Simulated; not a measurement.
# SmCl3Cs, PBE +U with spin-orbit coupling: a self-consistent calculation at fixed positions

Program: an electronic-structure code (development build), plane waves with its own PAW datasets. The cell is a known structure type with other elements put in, at an estimated volume. It was generated, and needn't be a real material.

## Input

Lengths are in Å, energies in eV and positions fractional. Keys for the starting density, mixing and convergence are left out.

```yaml
crystal:
  lattice:
    - [5.76377532, 0.0, 0.0]
    - [0.0, 5.76377532, 0.0]
    - [0.0, 0.0, 5.76377532]
  atoms:
    - { symbol: Sm, position: [0.0, 0.0, 0.0] }
    - { symbol: Cl, position: [0.5, 0.0, 0.0] }
    - { symbol: Cl, position: [0.0, 0.5, 0.0] }
    - { symbol: Cl, position: [0.0, 0.0, 0.5] }
    - { symbol: Cs, position: [0.5, 0.5, 0.5] }
kpoints:
  mp_grid: { grid: [3, 3, 3], shift: [0.5, 0.5, 0.5] }
magnetization:
  noncollinear: true
  spin_orbit: true
scf:
  occupations: { method: fermi_dirac, width: 0.0235 }
hamiltonian:
  pseudopotentials: { kind: paw_fr }
  xc: pbe
  hubbard:
    projectors: all-electron-ortho-atomic
    sites: [{ species: Sm, l: f, u: 7.21, j: 0.61 }]
basis:
  ecutwfc: 420
```

## Result

- Free energy: -17175.6982 eV per cell, -3435.1396 eV per atom (its zero depends on the PAW datasets)
- Energy extrapolated to zero smearing: -17175.6982 eV per cell
- Valence electrons: 46
- k-points at the start of the run: 4
- Spin: spinor wavefunctions, with every site's spin moment under 0.01 μB

Electrons near each atom are the smooth valence density's integral over a sphere (radii in Å: Sm 1.40, Cl 1.28, Cs 1.40). The spheres may overlap, only waves up to 11 Å⁻¹ are summed, and the values aren't ionic charges.

| Atom | Electrons |
|---|---|
| Sm 1 | 13.78 |
| Cl 2 | 6.23 |
| Cl 3 | 6.23 |
| Cl 4 | 6.23 |
| Cs 5 | 6.67 |

Eigenvalues of the Hubbard occupation matrices (spin and orbital together):

- Sm 1 4f: 0.00 0.00 0.00 0.00 0.00 0.00 0.00 0.00 0.99 0.99 0.99 0.99 0.99 0.99

Long-wave Fourier components of the smooth valence density, as its integral over the cell times exp(-iG·r), in electrons:

| h k l | d, Å | Re | Im |
|---|---|---|---|
| 0 0 1 | 5.764 | 12.6 | 0.00 |
| 0 1 0 | 5.764 | 12.6 | 0.00 |
| 1 0 0 | 5.764 | 12.6 | 0.00 |
| 0 1 1 | 4.076 | 10.9 | 0.00 |
| 0 1 -1 | 4.076 | 10.9 | 0.00 |
| 1 0 1 | 4.076 | 10.9 | 0.00 |
| 1 0 -1 | 4.076 | 10.9 | 0.00 |
| 1 1 0 | 4.076 | 10.9 | 0.00 |
| 1 -1 0 | 4.076 | 10.9 | 0.00 |
| 1 1 1 | 3.328 | -6.11 | 0.00 |
| 1 1 -1 | 3.328 | -6.11 | 0.00 |
| 1 -1 1 | 3.328 | -6.11 | 0.00 |
| 1 -1 -1 | 3.328 | -6.11 | 0.00 |
| 0 0 2 | 2.882 | 21.4 | 0.00 |

A later search on this cell and these settings reached a lower state, so the state above isn't the ground state. An open f shell has many self-consistent states, and a run often ends in a higher one.
